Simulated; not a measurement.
# O4N4Nb4, PBE: a self-consistent calculation at fixed positions

Program: an electronic-structure code (development build), plane waves with its own PAW datasets. The cell is strained, with displaced atoms. It was generated, and needn't be a real material.

## Input

Lengths are in Å, energies in eV and positions fractional. Keys for the starting density, mixing and convergence are left out.

```yaml
crystal:
  lattice:
    - [5.080804, -0.088729, -0.067741]
    - [-0.089854, 4.941467, 0.099121]
    - [-1.012497, 0.117112, 5.058582]
  atoms:
    - { symbol: O, position: [0.071471, 0.322364, 0.338295] }
    - { symbol: O, position: [0.932525, 0.821262, 0.143941] }
    - { symbol: O, position: [0.93641, 0.676524, 0.658577] }
    - { symbol: O, position: [0.050915, 0.179251, 0.864536] }
    - { symbol: "N", position: [0.442113, 0.735999, 0.479626] }
    - { symbol: "N", position: [0.562528, 0.270731, 0.029831] }
    - { symbol: "N", position: [0.538598, 0.228861, 0.528117] }
    - { symbol: "N", position: [0.451527, 0.765836, 0.990873] }
    - { symbol: Nb, position: [0.285607, 0.05656, 0.240561] }
    - { symbol: Nb, position: [0.688383, 0.544479, 0.273678] }
    - { symbol: Nb, position: [0.700413, 0.961757, 0.786405] }
    - { symbol: Nb, position: [0.280093, 0.445024, 0.711495] }
kpoints:
  mp_grid: { grid: [4, 4, 4], shift: [0.5, 0.0, 0.0] }
magnetization:
  spin_polarized: false
scf:
  occupations: { method: fermi_dirac }
  lower_state_search: "off"
hamiltonian:
  pseudopotentials: { kind: paw }
  xc: pbe
basis:
  ecutwfc: 420
```

## Result

- Free energy: -22024.5007 eV per cell, -1835.3751 eV per atom (its zero depends on the PAW datasets)
- Energy extrapolated to zero smearing: -22024.5007 eV per cell
- Valence electrons: 96
- k-points at the start of the run: 32
- Spin: not polarised

Electrons near each atom are the smooth valence density's integral over a sphere (radii in Å: O 0.95, N 1.02, Nb 1.40). The spheres may overlap, only waves up to 11 Å⁻¹ are summed, and the values aren't ionic charges.

| Atom | Electrons |
|---|---|
| O 1 | 5.81 |
| O 2 | 5.80 |
| O 3 | 5.71 |
| O 4 | 5.81 |
| N 5 | 5.12 |
| N 6 | 5.13 |
| N 7 | 5.26 |
| N 8 | 5.08 |
| Nb 9 | 12.11 |
| Nb 10 | 12.06 |
| Nb 11 | 12.05 |
| Nb 12 | 11.81 |

Long-wave Fourier components of the smooth valence density, as its integral over the cell times exp(-iG·r), in electrons:

| h k l | d, Å | Re | Im |
|---|---|---|---|
| 0 0 1 | 5.042 | 0.18 | -1.03 |
| 1 0 0 | 4.967 | -7.43 | -0.62 |
| 0 1 0 | 4.936 | 0.00 | -1.57 |
| 1 0 -1 | 3.977 | 2.34 | 2.03 |
| 0 1 1 | 3.599 | 9.61 | 0.90 |
| 1 -1 0 | 3.550 | 11.0 | 0.91 |
| 0 1 -1 | 3.460 | 9.82 | -0.19 |
| 1 1 0 | 3.455 | -10.5 | 0.20 |
| 1 0 1 | 3.219 | 0.40 | 3.97 |
| 1 -1 -1 | 3.179 | 24.9 | 3.65 |
| 1 1 -1 | 3.020 | 26.2 | 0.74 |
| 1 1 1 | 2.706 | -16.1 | -1.91 |
| 1 -1 1 | 2.687 | -15.5 | -1.85 |
| 0 0 2 | 2.521 | -13.7 | -0.20 |

This state isn't known to be the ground state.
